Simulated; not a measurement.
# GaNi2Hf, PBE0: a self-consistent calculation at fixed positions

Program: an electronic-structure code (development build), plane waves with its own PAW datasets. The cell matches entry 1523077 of the Crystallography Open Database, at 0.977 times its volume per atom.

## Input

Lengths are in Å, energies in eV and positions fractional. Keys for the starting density, mixing and convergence are left out.

```yaml
crystal:
  lattice:
    - [0.0, 2.99919, 2.99919]
    - [2.99919, 0.0, 2.99919]
    - [2.99919, 2.99919, 0.0]
  atoms:
    - { symbol: Ga, position: [0.0, 0.0, 0.0] }
    - { symbol: Ni, position: [0.25, 0.25, 0.25] }
    - { symbol: Ni, position: [0.75, 0.75, 0.75] }
    - { symbol: Hf, position: [0.5, 0.5, 0.5] }
kpoints:
  mp_grid: { grid: [3, 3, 3], shift: [0, 0, 0] }
magnetization:
  spin_polarized: false
scf:
  occupations: { method: fermi_dirac }
hamiltonian:
  pseudopotentials: { kind: paw }
  xc: pbe0
basis:
  ecutwfc: 420
```

## Result

The hybrid ran on the mesh above. Its free energy and density were then corrected to a 5×5×5 mesh, by adding the change that a PBE run showed between the two meshes.

- Free energy: -31180.4845 eV per cell, -7795.1211 eV per atom (its zero depends on the PAW datasets)
- Valence electrons: 75
- k-points at the start of the run: 4
- Spin: not polarised

Electrons near each atom are the smooth valence density's integral over a sphere (radii in Å: Ga 1.40, Ni 1.38, Hf 1.40). The spheres may overlap, only waves up to 11 Å⁻¹ are summed, and the values aren't ionic charges.

| Atom | Electrons |
|---|---|
| Ga 1 | 12.47 |
| Ni 2 | 18.08 |
| Ni 3 | 18.08 |
| Hf 4 | 24.19 |

Long-wave Fourier components of the smooth valence density, as its integral over the cell times exp(-iG·r), in electrons:

| h k l | d, Å | Re | Im |
|---|---|---|---|
| 0 0 1 | 3.463 | -9.11 | 0.00 |
| 0 1 0 | 3.463 | -9.11 | 0.00 |
| 1 0 0 | 3.463 | -9.11 | 0.00 |
| 1 1 1 | 3.463 | -9.11 | 0.00 |
| 0 1 1 | 2.999 | -0.97 | 0.00 |
| 1 0 1 | 2.999 | -0.97 | 0.00 |
| 1 1 0 | 2.999 | -0.97 | 0.00 |
| 1 2 1 | 2.121 | 42.2 | 0.00 |
| 2 1 1 | 2.121 | 42.2 | 0.00 |
| 0 1 -1 | 2.121 | 42.2 | 0.00 |
| 1 0 -1 | 2.121 | 42.2 | 0.00 |
| 1 1 2 | 2.121 | 42.2 | 0.00 |
| 1 -1 0 | 2.121 | 42.2 | 0.00 |
| 0 1 2 | 1.809 | -4.28 | 0.00 |

This state isn't known to be the ground state.
